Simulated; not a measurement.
# Si2As2Ta2, a composed functional: a self-consistent calculation at fixed positions

Program: an electronic-structure code (development build), plane waves with its own PAW datasets. The cell is strained, with displaced atoms. It was generated, and needn't be a real material.

## Input

Lengths are in Å, energies in eV and positions fractional. Keys for the starting density, mixing and convergence are left out.

```yaml
crystal:
  lattice:
    - [3.642155, 0.087971, 0.009129]
    - [0.087971, 3.34652, 0.042782]
    - [0.020498, 0.096067, 7.544409]
  atoms:
    - { symbol: Si, position: [0.95975, 0.046501, 0.004085] }
    - { symbol: Si, position: [0.481494, 0.50481, 0.021292] }
    - { symbol: As, position: [0.500927, 0.936979, 0.603169] }
    - { symbol: As, position: [0.947546, 0.506322, 0.408902] }
    - { symbol: Ta, position: [0.561656, 0.967594, 0.25306] }
    - { symbol: Ta, position: [0.024498, 0.499896, 0.763374] }
kpoints:
  mp_grid: { grid: [3, 4, 2], shift: [0, 0, 0] }
magnetization:
  spin_polarized: false
scf:
  occupations: { method: fermi_dirac }
hamiltonian:
  pseudopotentials: { kind: paw }
  xc:
    exchange: hjs_pbesol
    correlation: pbesol
    exx: { coeff: 0.241, omega: 0.171 }
basis:
  ecutwfc: 420
```

## Result

The hybrid ran on the mesh above. Its free energy and density were then corrected to a 5×5×3 mesh, by adding the change that a PBEsol run showed between the two meshes.

- Free energy: -30581.8248 eV per cell, -5096.9708 eV per atom (its zero depends on the PAW datasets)
- Valence electrons: 64
- k-points at the start of the run: 14
- Spin: not polarised

Electrons near each atom are the smooth valence density's integral over a sphere (radii in Å: Si 1.40, As 1.40, Ta 1.40). The spheres may overlap, only waves up to 11 Å⁻¹ are summed, and the values aren't ionic charges.

| Atom | Electrons |
|---|---|
| Si 1 | 4.17 |
| Si 2 | 4.12 |
| As 3 | 14.37 |
| As 4 | 14.47 |
| Ta 5 | 11.73 |
| Ta 6 | 11.49 |

Long-wave Fourier components of the smooth valence density, as its integral over the cell times exp(-iG·r), in electrons:

| h k l | d, Å | Re | Im |
|---|---|---|---|
| 0 0 1 | 7.543 | -15.5 | 0.29 |
| 0 0 2 | 3.771 | -5.05 | 0.53 |
| 1 0 0 | 3.639 | -0.16 | 5.81 |
| 0 1 0 | 3.343 | -0.99 | 5.70 |
| 1 0 1 | 3.283 | 6.48 | -0.64 |
| 1 0 -1 | 3.272 | -5.03 | -5.05 |
| 0 1 1 | 3.085 | -0.45 | -5.88 |
| 0 1 -1 | 3.028 | 1.11 | -1.90 |
| 1 0 2 | 2.624 | -1.69 | 17.7 |
| 1 0 -2 | 2.613 | 3.40 | -17.5 |
| 0 1 2 | 2.534 | 1.53 | -16.8 |
| 1 1 0 | 2.526 | -25.8 | -4.07 |
| 0 0 3 | 2.514 | 4.51 | -0.59 |
| 0 1 -2 | 2.471 | -4.34 | 16.0 |

This state isn't known to be the ground state.
